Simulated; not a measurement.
# Fe2Zr6, PBE: a self-consistent calculation at fixed positions

Program: an electronic-structure code (development build), plane waves with its own PAW datasets. The cell is strained, with displaced atoms. It was generated, and needn't be a real material.

## Input

Lengths are in Å, energies in eV and positions fractional. Keys for the starting density, mixing and convergence are left out.

```yaml
crystal:
  lattice:
    - [3.42585, -0.048098, -0.059856]
    - [1.792335, -5.667112, -0.001344]
    - [0.159057, 0.046007, -8.772197]
  atoms:
    - { symbol: Fe, position: [0.771137, 0.481674, 0.756386] }
    - { symbol: Fe, position: [0.244051, 0.524344, 0.246704] }
    - { symbol: Zr, position: [0.410925, 0.140838, 0.74997] }
    - { symbol: Zr, position: [0.579451, 0.868799, 0.250894] }
    - { symbol: Zr, position: [0.160856, 0.739469, 0.941813] }
    - { symbol: Zr, position: [0.88854, 0.266087, 0.450416] }
    - { symbol: Zr, position: [0.856421, 0.277624, 0.054657] }
    - { symbol: Zr, position: [0.135128, 0.719703, 0.562189] }
kpoints:
  mp_grid: { grid: [6, 3, 2], shift: [0.5, 0.0, 0.0] }
magnetization:
  spin_polarized: false
scf:
  occupations: { method: fermi_dirac }
  lower_state_search: "off"
hamiltonian:
  pseudopotentials: { kind: paw }
  xc: pbe
basis:
  ecutwfc: 420
```

## Result

- Free energy: -34064.3388 eV per cell, -4258.0424 eV per atom (its zero depends on the PAW datasets)
- Energy extrapolated to zero smearing: -34064.1490 eV per cell
- Valence electrons: 104
- k-points at the start of the run: 18
- Spin: not polarised

Electrons near each atom are the smooth valence density's integral over a sphere (radii in Å: Fe 1.40, Zr 1.40). The spheres may overlap, only waves up to 11 Å⁻¹ are summed, and the values aren't ionic charges.

| Atom | Electrons |
|---|---|
| Fe 1 | 15.89 |
| Fe 2 | 15.78 |
| Zr 3 | 10.09 |
| Zr 4 | 10.05 |
| Zr 5 | 9.99 |
| Zr 6 | 9.96 |
| Zr 7 | 9.99 |
| Zr 8 | 9.97 |

Long-wave Fourier components of the smooth valence density, as its integral over the cell times exp(-iG·r), in electrons:

| h k l | d, Å | Re | Im |
|---|---|---|---|
| 0 0 1 | 8.768 | 0.86 | 1.03 |
| 0 1 0 | 5.641 | -21.2 | 0.15 |
| 0 1 -1 | 4.768 | -5.49 | 0.85 |
| 0 1 1 | 4.720 | 4.53 | -0.19 |
| 0 0 2 | 4.384 | -18.5 | -0.13 |
| 0 1 -2 | 3.480 | 12.7 | -1.63 |
| 0 1 2 | 3.443 | 12.7 | -0.55 |
| 1 1 0 | 3.302 | 6.15 | -1.36 |
| 1 0 0 | 3.250 | 7.55 | -1.52 |
| 1 1 1 | 3.122 | 15.1 | -1.65 |
| 1 0 1 | 3.085 | -12.2 | 1.68 |
| 1 1 -1 | 3.059 | -11.5 | -0.02 |
| 1 0 -1 | 3.011 | 9.35 | -0.90 |
| 0 0 3 | 2.923 | -2.04 | 0.92 |

This state isn't known to be the ground state.
